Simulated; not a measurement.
# Cu11Sb3, r2SCAN: a self-consistent calculation at fixed positions

Program: an electronic-structure code (development build), plane waves with its own PAW datasets. The cell is disordered. It was generated, and needn't be a real material.

## Input

Lengths are in Å, energies in eV and positions fractional. Keys for the starting density, mixing and convergence are left out.

```yaml
crystal:
  lattice:
    - [5.591109, -0.287549, 0.624198]
    - [0.156859, 6.268701, -0.299199]
    - [0.502092, 0.017711, 6.292498]
  atoms:
    - { symbol: Cu, position: [0.928027, 0.659168, 0.939452] }
    - { symbol: Cu, position: [0.034419, 0.981608, 0.724297] }
    - { symbol: Cu, position: [0.422311, 0.218004, 0.742652] }
    - { symbol: Cu, position: [0.098188, 0.362895, 0.111044] }
    - { symbol: Cu, position: [0.746038, 0.31125, 0.418796] }
    - { symbol: Sb, position: [0.332982, 0.190368, 0.361099] }
    - { symbol: Sb, position: [0.521215, 0.774899, 0.258342] }
    - { symbol: Cu, position: [0.597975, 0.869343, 0.813287] }
    - { symbol: Cu, position: [0.303891, 0.67388, 0.628212] }
    - { symbol: Cu, position: [0.03176, 0.361593, 0.669421] }
    - { symbol: Cu, position: [0.781446, 0.079104, 0.085676] }
    - { symbol: Sb, position: [0.202843, 0.941567, 0.069691] }
    - { symbol: Cu, position: [0.5709, 0.416399, 0.05349] }
    - { symbol: Cu, position: [0.877124, 0.680481, 0.513232] }
kpoints:
  mp_grid: { grid: [3, 3, 3], shift: [0.5, 0.5, 0.5] }
magnetization:
  spin_polarized: false
scf:
  occupations: { method: fermi_dirac }
  lower_state_search: "off"
hamiltonian:
  pseudopotentials: { kind: paw }
  xc: r2scan
basis:
  ecutwfc: 500
```

## Result

- Free energy: -92434.1108 eV per cell, -6602.4365 eV per atom (its zero depends on the PAW datasets)
- Energy extrapolated to zero smearing: -92434.0306 eV per cell
- Valence electrons: 254
- k-points at the start of the run: 14
- Spin: not polarised

Electrons near each atom are the smooth valence density's integral over a sphere (radii in Å: Cu 1.40, Sb 1.40). The spheres may overlap, only waves up to 11 Å⁻¹ are summed, and the values aren't ionic charges.

| Atom | Electrons |
|---|---|
| Cu 1 | 18.74 |
| Cu 2 | 18.75 |
| Cu 3 | 18.58 |
| Cu 4 | 18.58 |
| Cu 5 | 18.63 |
| Sb 6 | 13.47 |
| Sb 7 | 13.38 |
| Cu 8 | 18.73 |
| Cu 9 | 18.57 |
| Cu 10 | 18.64 |
| Cu 11 | 18.83 |
| Sb 12 | 13.53 |
| Cu 13 | 18.64 |
| Cu 14 | 18.44 |

Long-wave Fourier components of the smooth valence density, as its integral over the cell times exp(-iG·r), in electrons:

| h k l | d, Å | Re | Im |
|---|---|---|---|
| 0 1 0 | 6.270 | -2.61 | -11.0 |
| 0 0 1 | 6.194 | 13.9 | 24.6 |
| 1 0 0 | 5.530 | 13.4 | 8.89 |
| 1 0 1 | 4.575 | 12.4 | 22.5 |
| 0 1 -1 | 4.492 | 34.3 | -11.0 |
| 0 1 1 | 4.326 | -6.77 | 7.12 |
| 1 -1 0 | 4.197 | -4.02 | -6.91 |
| 1 1 0 | 4.099 | -17.0 | 0.68 |
| 1 0 -1 | 3.786 | -17.5 | -6.10 |
| 1 -1 1 | 3.782 | 14.8 | 12.4 |
| 1 1 1 | 3.615 | -14.1 | -4.77 |
| 1 1 -1 | 3.251 | 13.9 | 23.3 |
| 1 -1 -1 | 3.232 | 9.08 | 1.03 |
| 0 2 0 | 3.135 | -33.1 | 18.3 |

This state isn't known to be the ground state.
